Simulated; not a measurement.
# Si2I2O6, Hartree-Fock: a self-consistent calculation at fixed positions

Program: an electronic-structure code (development build), plane waves with its own PAW datasets. The cell is a known structure type with other elements put in, at an estimated volume. It was generated, and needn't be a real material.

## Input

Lengths are in Å, energies in eV and positions fractional. Keys for the starting density, mixing and convergence are left out.

```yaml
crystal:
  lattice:
    - [2.75154, 4.765802, 0.0]
    - [-2.75154, 4.765802, 0.0]
    - [0.0, -3.177201, 5.260187]
  atoms:
    - { symbol: Si, position: [0.15768, 0.15768, 0.47304] }
    - { symbol: Si, position: [0.84232, 0.84232, 0.52696] }
    - { symbol: I, position: [0.3597, 0.3597, 0.0791] }
    - { symbol: I, position: [0.6403, 0.6403, 0.9209] }
    - { symbol: O, position: [0.56217, 0.95547, 0.72231] }
    - { symbol: O, position: [0.20467, 0.56217, 0.72231] }
    - { symbol: O, position: [0.95547, 0.20467, 0.72231] }
    - { symbol: O, position: [0.43783, 0.04453, 0.27769] }
    - { symbol: O, position: [0.79533, 0.43783, 0.27769] }
    - { symbol: O, position: [0.04453, 0.79533, 0.27769] }
kpoints:
  mp_grid: { grid: [2, 2, 2], shift: [0, 0, 0] }
magnetization:
  spin_polarized: false
scf:
  occupations: { method: fermi_dirac }
hamiltonian:
  pseudopotentials: { kind: paw }
  xc: hf
basis:
  ecutwfc: 420
```

## Result

The hybrid ran on the mesh above. Its free energy and density were then corrected to a 4×4×4 mesh, by adding the change that a PBE run showed between the two meshes.

- Free energy: -19479.4148 eV per cell, -1947.9415 eV per atom (its zero depends on the PAW datasets)
- Valence electrons: 78
- k-points at the start of the run: 4
- Spin: not polarised

Electrons near each atom are the smooth valence density's integral over a sphere (radii in Å: Si 1.40, I 1.40, O 0.95). The spheres may overlap, only waves up to 11 Å⁻¹ are summed, and the values aren't ionic charges.

| Atom | Electrons |
|---|---|
| Si 1 | 3.15 |
| Si 2 | 3.15 |
| I 3 | 14.66 |
| I 4 | 14.66 |
| O 5 | 5.70 |
| O 6 | 5.70 |
| O 7 | 5.70 |
| O 8 | 5.70 |
| O 9 | 5.70 |
| O 10 | 5.70 |

Long-wave Fourier components of the smooth valence density, as its integral over the cell times exp(-iG·r), in electrons:

| h k l | d, Å | Re | Im |
|---|---|---|---|
| 0 0 1 | 5.260 | 14.1 | 0.00 |
| 0 1 0 | 4.562 | -10.8 | 0.00 |
| 1 0 0 | 4.562 | -10.8 | 0.00 |
| 1 1 -1 | 4.562 | -10.8 | 0.00 |
| 0 1 -1 | 4.079 | -9.66 | 0.00 |
| 1 0 -1 | 4.079 | -9.66 | 0.00 |
| 1 1 0 | 4.079 | -9.66 | 0.00 |
| 1 1 -2 | 3.039 | -17.5 | 0.00 |
| 0 1 1 | 3.039 | -17.5 | 0.00 |
| 1 0 1 | 3.039 | -17.5 | 0.00 |
| 1 -1 0 | 2.752 | 7.03 | 0.00 |
| 1 2 -1 | 2.752 | 7.03 | 0.00 |
| 2 1 -1 | 2.752 | 7.03 | 0.00 |
| 0 1 -2 | 2.631 | 3.85 | 0.00 |

This state isn't known to be the ground state.
